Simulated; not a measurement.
# S6Tl4Sn2, r2SCAN: a self-consistent calculation at fixed positions

Program: an electronic-structure code (development build), plane waves with its own PAW datasets. The cell is a crystal's, with a point defect. It was generated, and needn't be a real material.

## Input

Lengths are in Å, energies in eV and positions fractional. Keys for the starting density, mixing and convergence are left out.

```yaml
crystal:
  lattice:
    - [-0.000651, 3.885984, 0.003016]
    - [11.67668, -1.944948, -0.007095]
    - [0.530729, -0.005881, -7.458661]
  atoms:
    - { symbol: S, position: [0.074701, 0.175887, 0.964] }
    - { symbol: S, position: [0.923056, 0.838514, 0.008776] }
    - { symbol: Tl, position: [0.499207, 0.019258, 0.725105] }
    - { symbol: Tl, position: [0.43533, 0.980136, 0.23639] }
    - { symbol: Tl, position: [0.326905, 0.672589, 0.779274] }
    - { symbol: S, position: [0.666957, 0.321617, 0.190854] }
    - { symbol: Sn, position: [0.116161, 0.30731, 0.711793] }
    - { symbol: Sn, position: [0.814299, 0.683706, 0.299645] }
    - { symbol: S, position: [0.091676, 0.171063, 0.444792] }
    - { symbol: Tl, position: [0.868577, 0.819915, 0.52976] }
    - { symbol: S, position: [0.685988, 0.421182, 0.71039] }
    - { symbol: S, position: [0.275328, 0.558847, 0.282007] }
kpoints:
  mp_grid: { grid: [5, 2, 3], shift: [0.5, 0.0, 0.0] }
magnetization:
  spin_polarized: false
scf:
  occupations: { method: fermi_dirac }
  lower_state_search: "off"
hamiltonian:
  pseudopotentials: { kind: paw }
  xc: r2scan
basis:
  ecutwfc: 500
```

## Result

- Free energy: -63344.4225 eV per cell, -5278.7019 eV per atom (its zero depends on the PAW datasets)
- Energy extrapolated to zero smearing: -63344.2782 eV per cell
- Valence electrons: 116
- k-points at the start of the run: 16
- Spin: not polarised

Electrons near each atom are the smooth valence density's integral over a sphere (radii in Å: S 1.32, Tl 1.40, Sn 1.40). The spheres may overlap, only waves up to 11 Å⁻¹ are summed, and the values aren't ionic charges.

| Atom | Electrons |
|---|---|
| S 1 | 5.18 |
| S 2 | 5.14 |
| Tl 3 | 11.15 |
| Tl 4 | 11.15 |
| Tl 5 | 11.16 |
| S 6 | 4.79 |
| Sn 7 | 12.35 |
| Sn 8 | 12.42 |
| S 9 | 5.03 |
| Tl 10 | 11.48 |
| S 11 | 5.41 |
| S 12 | 5.28 |

Long-wave Fourier components of the smooth valence density, as the integral over the cell of the density times exp(-iG·r), in electrons:

| h k l | d, Å | Re | Im |
|---|---|---|---|
| 0 1 0 | 11.646 | 9.39 | 10.7 |
| 0 0 1 | 7.458 | -11.7 | 7.57 |
| 0 1 1 | 6.495 | 12.2 | -7.50 |
| 0 1 -1 | 6.087 | -12.0 | -4.01 |
| 0 2 0 | 5.823 | -13.3 | -0.38 |
| 0 2 1 | 4.758 | -2.54 | -8.08 |
| 0 2 -1 | 4.439 | 10.5 | 2.78 |
| 0 3 0 | 3.882 | 24.5 | 0.13 |
| 1 -1 0 | 3.833 | 2.76 | 1.82 |
| 1 0 0 | 3.833 | 2.00 | -1.14 |
| 0 0 2 | 3.729 | -31.5 | -2.06 |
| 0 1 2 | 3.628 | -0.61 | -3.36 |
| 0 3 1 | 3.549 | 8.83 | 8.20 |
| 0 1 -2 | 3.480 | 16.0 | 5.61 |

This state isn't known to be the ground state.
